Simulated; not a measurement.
# Hg2S2GeLiAl, a composed functional: a self-consistent calculation at fixed positions

Program: an electronic-structure code (development build), plane waves with its own PAW datasets. The cell is a stack of two films. It was generated, and needn't be a real material.

## Input

Lengths are in Å, energies in eV and positions fractional. Keys for the starting density, mixing and convergence are left out.

```yaml
crystal:
  lattice:
    - [4.21694, -0.048739, -0.032386]
    - [2.06626, 3.601055, 0.007917]
    - [-0.082017, 0.070504, 10.623155]
  atoms:
    - { symbol: Hg, position: [0.603507, 0.523123, 0.1049] }
    - { symbol: Hg, position: [0.919847, 0.84695, 0.420246] }
    - { symbol: S, position: [0.90424, 0.857521, 0.18005] }
    - { symbol: S, position: [0.284558, 0.174624, 0.494248] }
    - { symbol: Ge, position: [0.185566, 0.165394, 0.944813] }
    - { symbol: Li, position: [0.17913, 0.125828, 0.71412] }
    - { symbol: Al, position: [0.90778, 0.776406, 0.835218] }
kpoints:
  mp_grid: { grid: [5, 5, 2], shift: [0.0, 0.0, 0.0] }
magnetization:
  spin_polarized: false
scf:
  occupations: { method: cold, width: 0.0462 }
  lower_state_search: "off"
hamiltonian:
  pseudopotentials: { kind: paw }
  xc: { exchange: pbe, correlation: lyp }
basis:
  ecutwfc: 420
```

## Result

- Free energy: -34441.2342 eV per cell, -4920.1763 eV per atom (its zero depends on the PAW datasets)
- Energy extrapolated to zero smearing: -34441.2341 eV per cell
- Valence electrons: 72
- k-points at the start of the run: 26
- Spin: not polarised

Electrons near each atom are the smooth valence density's integral over a sphere (radii in Å: Hg 1.40, S 1.32, Ge 1.40, Li 1.40, Al 1.40). The spheres may overlap, only waves up to 11 Å⁻¹ are summed, and the values aren't ionic charges.

| Atom | Electrons |
|---|---|
| Hg 1 | 18.64 |
| Hg 2 | 18.62 |
| S 3 | 5.38 |
| S 4 | 5.33 |
| Ge 5 | 12.95 |
| Li 6 | 2.84 |
| Al 7 | 1.97 |

Long-wave Fourier components of the smooth valence density, as its integral over the cell times exp(-iG·r), in electrons:

| h k l | d, Å | Re | Im |
|---|---|---|---|
| 0 0 1 | 10.621 | 8.47 | -16.6 |
| 0 0 2 | 5.311 | 21.4 | 3.02 |
| 1 0 0 | 3.681 | 9.23 | 2.89 |
| 0 1 0 | 3.624 | 4.75 | 3.54 |
| 1 1 0 | 3.608 | 0.97 | -3.19 |
| 0 0 3 | 3.541 | -7.47 | -18.8 |
| 1 0 -1 | 3.500 | -28.2 | -5.01 |
| 1 0 1 | 3.457 | 1.13 | -2.28 |
| 0 1 1 | 3.444 | -1.01 | -6.17 |
| 1 1 -1 | 3.423 | -3.70 | -15.0 |
| 0 1 -1 | 3.417 | -26.2 | -18.0 |
| 1 1 1 | 3.410 | 11.3 | -34.4 |
| 1 0 -2 | 3.054 | -5.00 | -23.8 |
| 0 1 2 | 3.012 | 2.67 | 16.4 |

This state isn't known to be the ground state.
